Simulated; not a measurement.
# H2S, PBE: a self-consistent calculation at fixed positions

Program: an electronic-structure code (development build), plane waves with its own PAW datasets. The cell is a known structure type with other elements put in, at an estimated volume. It was generated, and needn't be a real material.

## Input

Lengths are in Å, energies in eV and positions fractional. Keys for the starting density, mixing and convergence are left out.

```yaml
crystal:
  lattice:
    - [0.0, 2.898298, 2.898298]
    - [2.898298, 0.0, 2.898298]
    - [2.898298, 2.898298, 0.0]
  atoms:
    - { symbol: H, position: [0.25, 0.25, 0.25] }
    - { symbol: H, position: [0.75, 0.75, 0.75] }
    - { symbol: S, position: [0.0, 0.0, 0.0] }
kpoints:
  mp_grid: { grid: [5, 5, 5], shift: [0.0, 0.0, 0.0] }
magnetization:
  spin_polarized: false
scf:
  occupations: { method: cold, width: 0.0129 }
  lower_state_search: "off"
hamiltonian:
  pseudopotentials: { kind: paw }
  xc: pbe
basis:
  ecutwfc: 420
```

## Result

- Free energy: -929.2118 eV per cell, -309.7373 eV per atom (its zero depends on the PAW datasets)
- Energy extrapolated to zero smearing: -929.2116 eV per cell
- Valence electrons: 8
- k-points at the start of the run: 10
- Spin: not polarised

Electrons near each atom are the smooth valence density's integral over a sphere (radii in Å: H 0.66, S 1.32). The spheres may overlap, only waves up to 11 Å⁻¹ are summed, and the values aren't ionic charges.

| Atom | Electrons |
|---|---|
| H 1 | 0.38 |
| H 2 | 0.38 |
| S 3 | 4.78 |

Long-wave Fourier components of the smooth valence density, as its integral over the cell times exp(-iG·r), in electrons:

| h k l | d, Å | Re | Im |
|---|---|---|---|
| 0 0 1 | 3.347 | 2.95 | 0.00 |
| 0 1 0 | 3.347 | 2.95 | 0.00 |
| 1 0 0 | 3.347 | 2.95 | 0.00 |
| 1 1 1 | 3.347 | 2.95 | 0.00 |
| 0 1 1 | 2.898 | 1.34 | 0.00 |
| 1 0 1 | 2.898 | 1.34 | 0.00 |
| 1 1 0 | 2.898 | 1.34 | 0.00 |
| 0 1 -1 | 2.049 | 1.43 | 0.00 |
| 1 0 -1 | 2.049 | 1.43 | 0.00 |
| 1 1 2 | 2.049 | 1.43 | 0.00 |
| 1 -1 0 | 2.049 | 1.43 | 0.00 |
| 1 2 1 | 2.049 | 1.43 | 0.00 |
| 2 1 1 | 2.049 | 1.43 | 0.00 |
| 1 1 -1 | 1.748 | 0.34 | 0.00 |

This state isn't known to be the ground state.
